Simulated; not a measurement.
# SnSe4Cu2Zn, PBE: a self-consistent calculation at fixed positions

Program: an electronic-structure code (development build), plane waves with its own PAW datasets. The cell matches entry 1531983 of the Crystallography Open Database, at 1.001 times its volume per atom.

## Input

Lengths are in Å, energies in eV and positions fractional. Keys for the starting density, mixing and convergence are left out.

```yaml
crystal:
  lattice:
    - [0.0, 5.690723, 0.0]
    - [5.690723, 0.0, 0.0]
    - [2.845361, 2.845361, -5.671414]
  atoms:
    - { symbol: Sn, position: [0.5, 0.5, 0.0] }
    - { symbol: Se, position: [0.6301, 0.6301, 0.2572] }
    - { symbol: Se, position: [0.3699, 0.8873, 0.7428] }
    - { symbol: Se, position: [0.1127, 0.1127, 0.2572] }
    - { symbol: Se, position: [0.8873, 0.3699, 0.7428] }
    - { symbol: Cu, position: [0.75, 0.25, 0.5] }
    - { symbol: Cu, position: [0.25, 0.75, 0.5] }
    - { symbol: Zn, position: [0.0, 0.0, 0.0] }
kpoints:
  mp_grid: { grid: [4, 4, 3], shift: [0.5, 0.5, 0.0] }
magnetization:
  spin_polarized: false
scf:
  occupations: { method: fermi_dirac }
  lower_state_search: "off"
hamiltonian:
  pseudopotentials: { kind: paw }
  xc: pbe
basis:
  ecutwfc: 420
```

## Result

- Free energy: -44472.8250 eV per cell, -5559.1031 eV per atom (its zero depends on the PAW datasets)
- Energy extrapolated to zero smearing: -44472.8183 eV per cell
- Valence electrons: 128
- k-points at the start of the run: 16
- Spin: not polarised

Electrons near each atom are the smooth valence density's integral over a sphere (radii in Å: Sn 1.40, Se 1.40, Cu 1.40, Zn 1.40). The spheres may overlap, only waves up to 11 Å⁻¹ are summed, and the values aren't ionic charges.

| Atom | Electrons |
|---|---|
| Sn 1 | 12.30 |
| Se 2 | 15.15 |
| Se 3 | 15.15 |
| Se 4 | 15.15 |
| Se 5 | 15.15 |
| Cu 6 | 18.55 |
| Cu 7 | 18.55 |
| Zn 8 | 11.38 |

Long-wave Fourier components of the smooth valence density, as its integral over the cell times exp(-iG·r), in electrons:

| h k l | d, Å | Re | Im |
|---|---|---|---|
| 0 0 1 | 5.671 | -15.3 | 0.00 |
| 0 1 0 | 5.087 | 1.30 | 0.00 |
| 0 1 1 | 5.087 | 1.30 | 0.00 |
| 1 0 0 | 5.087 | 1.30 | 0.00 |
| 1 0 1 | 5.087 | 1.30 | 0.00 |
| 1 1 1 | 4.024 | -12.9 | 0.00 |
| 1 -1 0 | 4.024 | -12.9 | 0.00 |
| 1 1 0 | 3.282 | 47.8 | -45.8 |
| 1 1 2 | 3.282 | 47.8 | 45.8 |
| 1 -1 1 | 3.282 | 47.8 | -45.8 |
| 1 -1 -1 | 3.282 | 47.8 | 45.8 |
| 0 1 -1 | 3.149 | -1.58 | 0.00 |
| 1 0 -1 | 3.149 | -1.58 | 0.00 |
| 0 1 2 | 3.149 | -1.58 | 0.00 |

This state isn't known to be the ground state.
